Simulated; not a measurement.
# BaSm2CoO5, a composed functional: a self-consistent calculation at fixed positions

Program: an electronic-structure code (development build), plane waves with its own PAW datasets. The cell is a slab in vacuum. It was generated, and needn't be a real material.

## Input

Lengths are in Å, energies in eV and positions fractional. Keys for the starting density, mixing and convergence are left out.

```yaml
crystal:
  lattice:
    - [3.760507, 0.0, 0.0]
    - [1.742086, -10.624403, 0.0]
    - [0.0, 0.0, 15.54173]
  atoms:
    - { symbol: Ba, position: [0.232439, 0.556389, 0.188885] }
    - { symbol: Sm, position: [0.407307, 0.203885, 0.173667] }
    - { symbol: Sm, position: [0.815697, 0.374597, 0.005752] }
    - { symbol: Co, position: [0.610745, 0.800882, 0.094543] }
    - { symbol: O, position: [0.094995, 0.809625, 0.085018] }
    - { symbol: O, position: [0.424161, 0.230143, 0.024191] }
    - { symbol: O, position: [0.572192, 0.006089, 0.134821] }
    - { symbol: O, position: [0.851523, 0.352092, 0.167125] }
    - { symbol: O, position: [0.693133, 0.607282, 0.057106] }
kpoints:
  mp_grid: { grid: [5, 2, 1], shift: [0.5, 0.5, 0.0] }
magnetization:
  spin_polarized: false
scf:
  occupations: { method: fermi_dirac }
  lower_state_search: "off"
hamiltonian:
  pseudopotentials: { kind: paw }
  xc: { exchange: rpbe, correlation: none }
basis:
  ecutwfc: 420
```

## Result

- Free energy: -30096.5649 eV per cell, -3344.0628 eV per atom (its zero depends on the PAW datasets)
- Energy extrapolated to zero smearing: -30096.1449 eV per cell
- Valence electrons: 89
- k-points at the start of the run: 5
- Spin: not polarised

Electrons near each atom are the smooth valence density's integral over a sphere (radii in Å: Ba 1.40, Sm 1.40, Co 1.39, O 0.95). The spheres may overlap, only waves up to 11 Å⁻¹ are summed, and the values aren't ionic charges.

| Atom | Electrons |
|---|---|
| Ba 1 | 7.33 |
| Sm 2 | 13.72 |
| Sm 3 | 13.63 |
| Co 4 | 16.56 |
| O 5 | 5.50 |
| O 6 | 5.55 |
| O 7 | 5.43 |
| O 8 | 5.60 |
| O 9 | 5.48 |

Long-wave Fourier components of the smooth valence density, as its integral over the cell times exp(-iG·r), in electrons:

| h k l | d, Å | Re | Im |
|---|---|---|---|
| 0 0 1 | 15.542 | 63.8 | -48.1 |
| 0 1 0 | 10.624 | -8.48 | -7.67 |
| 0 1 1 | 8.771 | -8.95 | -2.58 |
| 0 1 -1 | 8.771 | -4.03 | -3.09 |
| 0 0 2 | 7.771 | 15.5 | -55.0 |
| 0 1 2 | 6.272 | -0.13 | -0.09 |
| 0 1 -2 | 6.272 | -10.8 | 7.55 |
| 0 2 0 | 5.312 | -21.7 | 12.2 |
| 0 0 3 | 5.181 | -11.8 | -27.8 |
| 0 2 1 | 5.027 | -17.5 | 24.6 |
| 0 2 -1 | 5.027 | -17.6 | 3.05 |
| 0 1 3 | 4.657 | 8.53 | -7.67 |
| 0 1 -3 | 4.657 | -28.8 | 6.01 |
| 0 2 2 | 4.385 | -3.36 | 30.0 |

This state isn't known to be the ground state.
